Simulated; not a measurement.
# Bi2Cm2, r2SCAN0: a self-consistent calculation at fixed positions

Program: an electronic-structure code (development build), plane waves with its own PAW datasets. The cell is strained, with displaced atoms. It was generated, and needn't be a real material.

## Input

Lengths are in Å, energies in eV and positions fractional. Keys for the starting density, mixing and convergence are left out.

```yaml
crystal:
  lattice:
    - [-3.073851, 6.174608, 3.157584]
    - [3.192933, 0.007705, 3.261256]
    - [3.158489, 3.108548, 0.042149]
  atoms:
    - { symbol: Bi, position: [0.030223, 0.891577, 0.022695], spin: 0.0 }
    - { symbol: Bi, position: [0.49092, 0.468095, 0.100236], spin: 0.0 }
    - { symbol: Cm, position: [0.270513, 0.744067, 0.564782], spin: 7.0 }
    - { symbol: Cm, position: [0.757672, 0.329783, 0.485713], spin: -7.0 }
kpoints:
  mp_grid: { grid: [2, 3, 3], shift: [0, 0, 0] }
magnetization:
  spin_polarized: true
scf:
  occupations: { method: fermi_dirac, width: 0.0167 }
hamiltonian:
  pseudopotentials: { kind: paw }
  xc: r2scan0
basis:
  ecutwfc: 500
```

## Result

The hybrid ran on the mesh above. Its free energy and density were then corrected to a 3×5×5 mesh, by adding the change that an r2SCAN run showed between the two meshes.

- Free energy: -57205.0205 eV per cell, -14301.2551 eV per atom (its zero depends on the PAW datasets)
- Valence electrons: 66
- k-points at the start of the run: 10
- Spin: collinear
- Total spin moment of the cell: about 0.0 μB

Electrons near each atom are the smooth valence density's integral over a sphere (radii in Å: Bi 1.40, Cm 1.40). The spheres may overlap, only waves up to 11 Å⁻¹ are summed, and the values aren't ionic charges. The spin moments are the program's own, from other spheres that don't overlap.

| Atom | Electrons | Spin moment, μB |
|---|---|---|
| Bi 1 | 13.29 | 0.01 |
| Bi 2 | 13.25 | 0.00 |
| Cm 3 | 15.41 | 6.76 |
| Cm 4 | 15.33 | -6.81 |

Long-wave Fourier components of the smooth valence density, as its integral over the cell times exp(-iG·r), in electrons:

| h k l | d, Å | Re | Im |
|---|---|---|---|
| 1 0 0 | 7.179 | -1.48 | -3.17 |
| 0 1 0 | 3.886 | -8.22 | 5.87 |
| 0 1 1 | 3.833 | -0.07 | 9.14 |
| 1 0 1 | 3.753 | 7.47 | 0.54 |
| 1 1 1 | 3.680 | -2.03 | 10.3 |
| 1 -1 0 | 3.667 | -5.61 | -11.9 |
| 0 0 1 | 3.616 | -4.32 | -3.56 |
| 2 0 0 | 3.589 | -3.65 | 1.49 |
| 1 1 0 | 3.213 | 34.6 | 0.04 |
| 1 -1 -1 | 3.145 | 32.6 | 4.24 |
| 2 0 1 | 3.096 | 31.8 | -14.3 |
| 2 1 1 | 2.906 | 1.27 | 3.08 |
| 1 0 -1 | 2.878 | -2.13 | -5.41 |
| 2 -1 0 | 2.871 | 2.42 | -5.63 |

This state isn't known to be the ground state. An open f shell has many self-consistent states, and a run often ends in a higher one.
